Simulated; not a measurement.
# CB2TbNi, r2SCAN +U: a self-consistent calculation at fixed positions

Program: an electronic-structure code (development build), plane waves with its own PAW datasets. The cell is a crystal's, with a point defect. It was generated, and needn't be a real material.

## Input

Lengths are in Å, energies in eV and positions fractional. Keys for the starting density, mixing and convergence are left out.

```yaml
crystal:
  lattice:
    - [0.07205, 3.464088, 0.019295]
    - [3.589227, 0.07205, 0.049556]
    - [1.757662, 1.739655, -5.139677]
  atoms:
    - { symbol: C, position: [0.001562, 0.999435, 6.1e-05] }
    - { symbol: B, position: [0.146825, 0.149775, 0.71841] }
    - { symbol: B, position: [0.849731, 0.853471, 0.28525] }
    - { symbol: Tb, position: [0.500478, 0.498348, 0.998275] }
    - { symbol: Ni, position: [0.243692, 0.750762, 0.503838] }
kpoints:
  mp_grid: { grid: [6, 5, 4], shift: [0.5, 0.5, 0.0] }
magnetization:
  spin_polarized: false
scf:
  occupations: { method: fermi_dirac }
hamiltonian:
  pseudopotentials: { kind: paw }
  xc: r2scan
  hubbard:
    projectors: all-electron-ortho-atomic
    sites:
      - { species: Ni, l: d, u_eff: 6.33 }
      - { species: Tb, l: f, u_eff: 6.34 }
basis:
  ecutwfc: 500
```

## Result

- Free energy: -16357.9804 eV per cell, -3271.5961 eV per atom (its zero depends on the PAW datasets)
- Energy extrapolated to zero smearing: -16357.9488 eV per cell
- Valence electrons: 47
- k-points at the start of the run: 60
- Spin: not polarised

Electrons near each atom are the smooth valence density's integral over a sphere (radii in Å: C 1.06, B 1.15, Tb 1.40, Ni 1.38). The spheres may overlap, only waves up to 11 Å⁻¹ are summed, and the values aren't ionic charges.

| Atom | Electrons |
|---|---|
| C 1 | 4.37 |
| B 2 | 3.13 |
| B 3 | 3.12 |
| Tb 4 | 16.82 |
| Ni 5 | 18.02 |

Eigenvalues of the Hubbard occupation matrices (for one spin):

- Tb 4 4f: 0.01 0.01 0.02 1.00 1.00 1.00 1.00
- Ni 5 3d: 0.82 0.85 0.87 0.95 0.96

Long-wave Fourier components of the smooth valence density, as its integral over the cell times exp(-iG·r), in electrons:

| h k l | d, Å | Re | Im |
|---|---|---|---|
| 0 0 1 | 5.172 | 1.54 | 0.57 |
| 0 1 0 | 3.417 | -7.86 | 14.3 |
| 0 1 1 | 3.360 | -8.06 | -14.7 |
| 1 0 0 | 3.293 | -7.23 | -14.2 |
| 1 0 1 | 3.273 | -7.78 | 14.1 |
| 0 0 2 | 2.586 | 23.1 | -0.33 |
| 1 1 1 | 2.543 | 1.43 | 0.01 |
| 0 1 -1 | 2.521 | -9.36 | -12.4 |
| 1 0 -1 | 2.456 | -10.1 | 12.2 |
| 0 1 2 | 2.452 | -8.57 | 11.9 |
| 1 -1 0 | 2.442 | 0.98 | -0.65 |
| 1 0 2 | 2.431 | -9.25 | -12.3 |
| 1 1 0 | 2.307 | 22.1 | 0.46 |
| 1 1 2 | 2.258 | 21.9 | 0.09 |

This state isn't known to be the ground state.
